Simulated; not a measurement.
# Ni2O5, a composed functional: a self-consistent calculation at fixed positions

Program: an electronic-structure code (development build), plane waves with its own PAW datasets. The cell is a known structure type with other elements put in, then strained and with its atoms displaced. It was generated, and needn't be a real material.

## Input

Lengths are in Å, energies in eV and positions fractional. Keys for the starting density, mixing and convergence are left out.

```yaml
crystal:
  lattice:
    - [2.37648, 2.142822, 0.037183]
    - [2.424271, -2.195963, -0.00074]
    - [1.64093, -0.063468, -5.194709]
  atoms:
    - { symbol: Ni, position: [0.194091, 0.270396, 0.729142] }
    - { symbol: Ni, position: [0.768216, 0.760522, 0.269122] }
    - { symbol: O, position: [0.339972, 0.987198, 0.090772] }
    - { symbol: O, position: [0.993593, 0.600459, 0.963378] }
    - { symbol: O, position: [0.752043, 0.403012, 0.650797] }
    - { symbol: O, position: [0.603112, 0.250837, 0.315305] }
    - { symbol: O, position: [0.195669, 0.816538, 0.509341] }
kpoints:
  mp_grid: { grid: [4, 4, 2], shift: [0, 0, 0] }
magnetization:
  spin_polarized: false
scf:
  occupations: { method: fermi_dirac, width: 0.0128 }
hamiltonian:
  pseudopotentials: { kind: paw }
  xc: { exchange: pbe, correlation: pbe, exx: { coeff: 0.053 } }
basis:
  ecutwfc: 420
```

## Result

The hybrid ran on the mesh above. Its free energy and density were then corrected to a 6×6×4 mesh, by adding the change that a PBE run showed between the two meshes.

- Free energy: -14497.6428 eV per cell, -2071.0918 eV per atom (its zero depends on the PAW datasets)
- Valence electrons: 66
- k-points at the start of the run: 20
- Spin: not polarised

Electrons near each atom are the smooth valence density's integral over a sphere (radii in Å: Ni 1.38, O 0.95). The spheres may overlap, only waves up to 11 Å⁻¹ are summed, and the values aren't ionic charges.

| Atom | Electrons |
|---|---|
| Ni 1 | 19.70 |
| Ni 2 | 19.68 |
| O 3 | 5.51 |
| O 4 | 5.54 |
| O 5 | 5.88 |
| O 6 | 5.71 |
| O 7 | 5.56 |

Long-wave Fourier components of the smooth valence density, as its integral over the cell times exp(-iG·r), in electrons:

| h k l | d, Å | Re | Im |
|---|---|---|---|
| 0 0 1 | 5.206 | -4.88 | -1.91 |
| 0 1 0 | 3.177 | -1.97 | 0.13 |
| 1 0 0 | 3.127 | 6.32 | 0.18 |
| 0 1 1 | 3.018 | 24.6 | -6.32 |
| 1 0 1 | 2.935 | 23.9 | 6.14 |
| 0 0 2 | 2.603 | -19.0 | -3.38 |
| 0 1 -1 | 2.484 | -21.1 | 9.37 |
| 1 0 -1 | 2.483 | -19.5 | -9.63 |
| 1 1 1 | 2.372 | 0.46 | 0.45 |
| 1 1 0 | 2.294 | -19.5 | -1.99 |
| 0 1 2 | 2.268 | -3.45 | 6.63 |
| 1 0 2 | 2.215 | -6.54 | -7.02 |
| 1 -1 0 | 2.169 | 10.3 | -7.49 |
| 1 1 2 | 2.045 | 9.90 | -0.52 |

This state isn't known to be the ground state.
